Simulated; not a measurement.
# AuDy2Si4Al6, PBE: a self-consistent calculation at fixed positions

Program: an electronic-structure code (development build), plane waves with its own PAW datasets. The cell is strained, with displaced atoms. It was generated, and needn't be a real material.

## Input

Lengths are in Å, energies in eV and positions fractional. Keys for the starting density, mixing and convergence are left out.

```yaml
crystal:
  lattice:
    - [4.221603, -0.003819, -0.001727]
    - [-2.114108, 3.657441, -0.002167]
    - [-2.118814, 1.206418, 16.903549]
  atoms:
    - { symbol: Au, position: [0.001247, 0.003109, 0.001321] }
    - { symbol: Dy, position: [0.440155, 0.590829, 0.306565] }
    - { symbol: Dy, position: [0.53323, 0.407556, 0.692214] }
    - { symbol: Si, position: [0.137671, 0.82587, 0.403995] }
    - { symbol: Si, position: [0.893732, 0.144737, 0.596967] }
    - { symbol: Si, position: [0.744993, 0.264394, 0.202534] }
    - { symbol: Si, position: [0.267604, 0.732762, 0.794602] }
    - { symbol: Al, position: [0.671353, 0.273728, 0.051948] }
    - { symbol: Al, position: [0.333294, 0.687428, 0.956279] }
    - { symbol: Al, position: [0.036817, 0.920979, 0.151438] }
    - { symbol: Al, position: [0.924527, 0.014332, 0.844796] }
    - { symbol: Al, position: [0.831009, 0.235843, 0.448452] }
    - { symbol: Al, position: [0.206417, 0.83318, 0.565385] }
kpoints:
  mp_grid: { grid: [5, 5, 1], shift: [0.5, 0.0, 0.0] }
magnetization:
  spin_polarized: false
scf:
  occupations: { method: fermi_dirac }
  lower_state_search: "off"
hamiltonian:
  pseudopotentials: { kind: paw }
  xc: pbe
basis:
  ecutwfc: 420
```

## Result

- Free energy: -40125.4817 eV per cell, -3086.5755 eV per atom (its zero depends on the PAW datasets)
- Energy extrapolated to zero smearing: -40124.6697 eV per cell
- Valence electrons: 93
- k-points at the start of the run: 13
- Spin: not polarised

Electrons near each atom are the smooth valence density's integral over a sphere (radii in Å: Au 1.40, Dy 1.40, Si 1.40, Al 1.40). The spheres may overlap, only waves up to 11 Å⁻¹ are summed, and the values aren't ionic charges.

| Atom | Electrons |
|---|---|
| Au 1 | 18.28 |
| Dy 2 | 17.92 |
| Dy 3 | 17.96 |
| Si 4 | 3.50 |
| Si 5 | 3.56 |
| Si 6 | 3.42 |
| Si 7 | 3.38 |
| Al 8 | 2.30 |
| Al 9 | 2.23 |
| Al 10 | 2.13 |
| Al 11 | 2.06 |
| Al 12 | 2.19 |
| Al 13 | 2.15 |

Long-wave Fourier components of the smooth valence density, as its integral over the cell times exp(-iG·r), in electrons:

| h k l | d, Å | Re | Im |
|---|---|---|---|
| 0 0 1 | 16.904 | 4.12 | -0.04 |
| 0 0 2 | 8.452 | -7.63 | -1.19 |
| 0 0 3 | 5.635 | 40.6 | -0.30 |
| 0 0 4 | 4.226 | 16.5 | -0.52 |
| 1 -1 -1 | 3.649 | -9.46 | -2.19 |
| 0 1 0 | 3.647 | -7.11 | -0.05 |
| 1 0 0 | 3.643 | -9.91 | -2.51 |
| 1 -1 0 | 3.621 | 26.5 | 1.85 |
| 0 1 1 | 3.617 | 32.5 | 0.26 |
| 1 0 -1 | 3.616 | 25.5 | 1.92 |
| 1 -1 -2 | 3.515 | 13.4 | 0.79 |
| 0 1 -1 | 3.514 | 7.89 | -0.42 |
| 1 0 1 | 3.509 | 14.9 | 0.26 |
| 1 -1 1 | 3.442 | 23.9 | 1.78 |

This state isn't known to be the ground state.
